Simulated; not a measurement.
# Ba2Cd2Sb2F2, r2SCAN: a self-consistent calculation at fixed positions

Program: an electronic-structure code (development build), plane waves with its own PAW datasets. The cell is a known structure type with other elements put in, at an estimated volume, with no exact symmetry. It was generated, and needn't be a real material.

## Input

Lengths are in Å, energies in eV and positions fractional. Keys for the starting density, mixing and convergence are left out.

```yaml
crystal:
  lattice:
    - [4.47051957, -0.01985173, 0.08791468]
    - [-0.01985173, 4.48317746, 0.044486]
    - [0.18699495, 0.09462145, 9.99347366]
  atoms:
    - { symbol: Ba, position: [0.242879, 0.257105, 0.35443] }
    - { symbol: Ba, position: [0.741577, 0.771156, 0.634986] }
    - { symbol: Cd, position: [0.250629, 0.740527, 0.9916] }
    - { symbol: Cd, position: [0.739032, 0.261915, 0.002259] }
    - { symbol: Sb, position: [0.241591, 0.265187, 0.807064] }
    - { symbol: Sb, position: [0.796517, 0.71178, 0.201806] }
    - { symbol: F, position: [0.266717, 0.713015, 0.503899] }
    - { symbol: F, position: [0.735977, 0.241323, 0.499983] }
kpoints:
  mp_grid: { grid: [4, 4, 2], shift: [0.0, 0.0, 0.0] }
magnetization:
  spin_polarized: false
scf:
  occupations: { method: gaussian, width: 0.0155 }
  lower_state_search: "off"
hamiltonian:
  pseudopotentials: { kind: paw }
  xc: r2scan
basis:
  ecutwfc: 500
```

## Result

- Free energy: -43092.8185 eV per cell, -5386.6023 eV per atom (its zero depends on the PAW datasets)
- Energy extrapolated to zero smearing: -43092.8185 eV per cell
- Valence electrons: 104
- k-points at the start of the run: 20
- Spin: not polarised

Electrons near each atom are the smooth valence density's integral over a sphere (radii in Å: Ba 1.40, Cd 1.40, Sb 1.40, F 0.96). The spheres may overlap, only waves up to 11 Å⁻¹ are summed, and the values aren't ionic charges.

| Atom | Electrons |
|---|---|
| Ba 1 | 7.37 |
| Ba 2 | 7.37 |
| Cd 3 | 18.72 |
| Cd 4 | 18.70 |
| Sb 5 | 13.22 |
| Sb 6 | 13.22 |
| F 7 | 6.74 |
| F 8 | 6.74 |

Long-wave Fourier components of the smooth valence density, as its integral over the cell times exp(-iG·r), in electrons:

| h k l | d, Å | Re | Im |
|---|---|---|---|
| 0 0 1 | 9.986 | 22.5 | 0.25 |
| 0 0 2 | 4.993 | 25.2 | 1.88 |
| 0 1 0 | 4.482 | -6.71 | -0.47 |
| 1 0 0 | 4.468 | 1.46 | -0.50 |
| 1 0 1 | 4.138 | 14.9 | -3.97 |
| 0 1 1 | 4.120 | 8.79 | 1.44 |
| 0 1 -1 | 4.060 | -13.7 | -2.91 |
| 1 0 -1 | 4.021 | -12.2 | 1.88 |
| 1 0 2 | 3.395 | 16.8 | -0.56 |
| 0 1 2 | 3.369 | 17.9 | -0.14 |
| 0 0 3 | 3.329 | 7.79 | 4.17 |
| 0 1 -2 | 3.303 | -18.3 | -0.16 |
| 1 0 -2 | 3.268 | -25.6 | 1.03 |
| 1 -1 0 | 3.179 | -14.2 | -1.75 |

This state isn't known to be the ground state.
